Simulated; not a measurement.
# DyCu5, PBE: a self-consistent calculation at fixed positions

Program: an electronic-structure code (development build), plane waves with its own PAW datasets. The cell is a known structure type with other elements put in, at an estimated volume. It was generated, and needn't be a real material.

## Input

Lengths are in Å, energies in eV and positions fractional. Keys for the starting density, mixing and convergence are left out.

```yaml
crystal:
  lattice:
    - [2.518977, 4.362994, 0.0]
    - [-2.518977, 4.362994, 0.0]
    - [0.0, 0.0, 4.069881]
  atoms:
    - { symbol: Dy, position: [0.0, 0.0, 0.0] }
    - { symbol: Cu, position: [0.3333, 0.3334, 0.0] }
    - { symbol: Cu, position: [0.6666, 0.6667, 0.0] }
    - { symbol: Cu, position: [0.5, 0.5, 0.5] }
    - { symbol: Cu, position: [0.5, 0.0, 0.5] }
    - { symbol: Cu, position: [0.0, 0.5, 0.5] }
kpoints:
  mp_grid: { grid: [4, 4, 5], shift: [0.0, 0.0, 0.0] }
magnetization:
  spin_polarized: false
scf:
  occupations: { method: fermi_dirac, width: 0.0467 }
  lower_state_search: "off"
hamiltonian:
  pseudopotentials: { kind: paw }
  xc: pbe
basis:
  ecutwfc: 420
```

## Result

- Free energy: -43728.2431 eV per cell, -7288.0405 eV per atom (its zero depends on the PAW datasets)
- Energy extrapolated to zero smearing: -43728.0812 eV per cell
- Valence electrons: 115
- k-points at the start of the run: 21
- Spin: not polarised

Electrons near each atom are the smooth valence density's integral over a sphere (radii in Å: Dy 1.40, Cu 1.40). The spheres may overlap, only waves up to 11 Å⁻¹ are summed, and the values aren't ionic charges.

| Atom | Electrons |
|---|---|
| Dy 1 | 17.95 |
| Cu 2 | 18.77 |
| Cu 3 | 18.77 |
| Cu 4 | 18.83 |
| Cu 5 | 18.82 |
| Cu 6 | 18.82 |

Long-wave Fourier components of the smooth valence density, as its integral over the cell times exp(-iG·r), in electrons:

| h k l | d, Å | Re | Im |
|---|---|---|---|
| 0 1 0 | 4.363 | -17.6 | 0.01 |
| 1 0 0 | 4.363 | -17.6 | -0.01 |
| 1 1 0 | 4.363 | -17.6 | 0.00 |
| 0 0 1 | 4.070 | -1.08 | 0.00 |
| 0 1 1 | 2.976 | 12.6 | 0.00 |
| 0 1 -1 | 2.976 | 12.6 | 0.00 |
| 1 0 1 | 2.976 | 12.6 | 0.00 |
| 1 0 -1 | 2.976 | 12.6 | 0.00 |
| 1 1 1 | 2.976 | 12.6 | 0.00 |
| 1 1 -1 | 2.976 | 12.6 | 0.00 |
| 1 -1 0 | 2.519 | 24.3 | 0.02 |
| 1 2 0 | 2.519 | 24.3 | -0.01 |
| 2 1 0 | 2.519 | 24.3 | 0.01 |
| 0 2 0 | 2.182 | 33.8 | 0.01 |

This state isn't known to be the ground state.
